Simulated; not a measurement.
# Tl2Ga2Se4, a composed functional: a self-consistent calculation at fixed positions

Program: an electronic-structure code (development build), plane waves with its own PAW datasets. The cell is strained, with displaced atoms. It was generated, and needn't be a real material.

## Input

Lengths are in Å, energies in eV and positions fractional. Keys for the starting density, mixing and convergence are left out.

```yaml
crystal:
  lattice:
    - [-0.00805, -0.019228, 6.351478]
    - [4.105452, -4.068035, 3.182753]
    - [4.11509, 4.069623, -3.192855]
  atoms:
    - { symbol: Tl, position: [0.237783, 0.988855, 0.985982] }
    - { symbol: Tl, position: [0.754023, 0.958633, 0.002032] }
    - { symbol: Ga, position: [0.770648, 0.481953, 0.480385] }
    - { symbol: Ga, position: [0.265553, 0.513188, 0.508965] }
    - { symbol: Se, position: [0.644457, 0.499856, 0.801705] }
    - { symbol: Se, position: [0.180804, 0.175234, 0.525589] }
    - { symbol: Se, position: [0.324049, 0.502662, 0.164626] }
    - { symbol: Se, position: [0.837566, 0.808686, 0.501338] }
kpoints:
  mp_grid: { grid: [4, 3, 3], shift: [0.0, 0.0, 0.0] }
magnetization:
  spin_polarized: false
scf:
  occupations: { method: fermi_dirac }
  lower_state_search: "off"
hamiltonian:
  pseudopotentials: { kind: paw }
  xc: { exchange: r2scan, correlation: pbe }
total_charge: 2
basis:
  ecutwfc: 500
```

## Result

- Free energy: -52421.4750 eV per cell, -6552.6844 eV per atom (its zero depends on the PAW datasets)
- Energy extrapolated to zero smearing: -52421.3817 eV per cell
- Valence electrons: 114
- k-points at the start of the run: 19
- Spin: not polarised

Electrons near each atom are the smooth valence density's integral over a sphere (radii in Å: Tl 1.40, Ga 1.40, Se 1.40). The spheres may overlap, only waves up to 11 Å⁻¹ are summed, and the values aren't ionic charges.

| Atom | Electrons |
|---|---|
| Tl 1 | 10.99 |
| Tl 2 | 11.02 |
| Ga 3 | 12.03 |
| Ga 4 | 12.13 |
| Se 5 | 14.99 |
| Se 6 | 14.88 |
| Se 7 | 14.85 |
| Se 8 | 14.93 |

Long-wave Fourier components of the smooth valence density, as its integral over the cell times exp(-iG·r), in electrons:

| h k l | d, Å | Re | Im |
|---|---|---|---|
| 0 0 1 | 5.777 | -18.1 | 3.69 |
| 0 1 0 | 5.775 | -18.8 | 3.92 |
| 1 0 -1 | 5.032 | -2.12 | -0.15 |
| 1 1 0 | 5.020 | -1.05 | 1.13 |
| 1 1 -1 | 5.017 | -1.37 | 1.06 |
| 1 0 0 | 4.988 | -0.29 | -2.21 |
| 0 1 1 | 4.110 | 18.8 | 3.80 |
| 0 1 -1 | 4.059 | 15.3 | 1.46 |
| 1 0 -2 | 3.183 | 38.4 | -1.59 |
| 1 2 0 | 3.176 | -39.4 | -2.39 |
| 2 1 -1 | 3.176 | 12.5 | 4.28 |
| 1 -1 -1 | 3.175 | -29.6 | -0.38 |
| 1 1 1 | 3.169 | 33.8 | 3.20 |
| 1 1 -2 | 3.167 | -36.7 | 0.98 |

This state isn't known to be the ground state.
